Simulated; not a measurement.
# B6Mo2Nd, a composed functional: a self-consistent calculation at fixed positions

Program: an electronic-structure code (development build), plane waves with its own PAW datasets. The cell is a known structure type with other elements put in, then strained and with its atoms displaced. It was generated, and needn't be a real material.

## Input

Lengths are in Å, energies in eV and positions fractional. Keys for the starting density, mixing and convergence are left out.

```yaml
crystal:
  lattice:
    - [-1.634901, 3.45918, 4.42815]
    - [3.327413, 0.015994, 0.009148]
    - [1.668283, 3.451251, -4.409298]
  atoms:
    - { symbol: B, position: [0.546678, 0.331897, 0.977266] }
    - { symbol: B, position: [0.061731, 0.319766, 0.468353] }
    - { symbol: B, position: [0.490207, 0.661576, 0.096522] }
    - { symbol: B, position: [0.947665, 0.688852, 0.531349] }
    - { symbol: Mo, position: [0.344718, 0.829894, 0.629496] }
    - { symbol: Mo, position: [0.655415, 0.148123, 0.323596] }
    - { symbol: Nd, position: [0.017613, 0.017724, 0.00651] }
    - { symbol: B, position: [0.653709, 0.532921, 0.624185] }
    - { symbol: B, position: [0.35958, 0.557368, 0.344114] }
kpoints:
  mp_grid: { grid: [4, 6, 4], shift: [0.0, 0.0, 0.5] }
magnetization:
  spin_polarized: false
scf:
  occupations: { method: fermi_dirac, width: 0.0328 }
  lower_state_search: standard
hamiltonian:
  pseudopotentials: { kind: paw }
  xc: { exchange: r2scan, correlation: pbesol }
basis:
  ecutwfc: 500
```

## Result

- Free energy: -18247.5039 eV per cell, -2027.5004 eV per atom (its zero depends on the PAW datasets)
- Energy extrapolated to zero smearing: -18247.4789 eV per cell
- Valence electrons: 60
- k-points at the start of the run: 48
- Spin: not polarised

Electrons near each atom are the smooth valence density's integral over a sphere (radii in Å: B 1.15, Mo 1.40, Nd 1.40). The spheres may overlap, only waves up to 11 Å⁻¹ are summed, and the values aren't ionic charges.

| Atom | Electrons |
|---|---|
| B 1 | 3.36 |
| B 2 | 3.17 |
| B 3 | 3.44 |
| B 4 | 3.20 |
| Mo 5 | 12.98 |
| Mo 6 | 13.46 |
| Nd 7 | 11.55 |
| B 8 | 2.98 |
| B 9 | 3.27 |

Long-wave Fourier components of the smooth valence density, as its integral over the cell times exp(-iG·r), in electrons:

| h k l | d, Å | Re | Im |
|---|---|---|---|
| 1 0 0 | 5.460 | -5.25 | -0.65 |
| 0 0 1 | 5.431 | -5.61 | -3.73 |
| 1 0 -1 | 4.423 | -0.94 | -0.48 |
| 1 0 1 | 3.455 | 17.8 | 2.70 |
| 0 1 0 | 3.120 | 9.82 | 0.69 |
| 1 -1 -1 | 3.109 | 12.8 | -2.24 |
| 0 1 1 | 3.009 | -6.74 | -4.69 |
| 1 -1 0 | 2.987 | -6.73 | 1.35 |
| 2 0 0 | 2.730 | 3.73 | -1.90 |
| 2 0 -1 | 2.717 | 17.8 | -2.66 |
| 0 0 2 | 2.716 | 4.37 | -2.87 |
| 1 0 -2 | 2.707 | 17.1 | -4.25 |
| 1 1 0 | 2.497 | 11.0 | -1.17 |
| 1 -1 -2 | 2.480 | 9.96 | -1.16 |

This state isn't known to be the ground state.
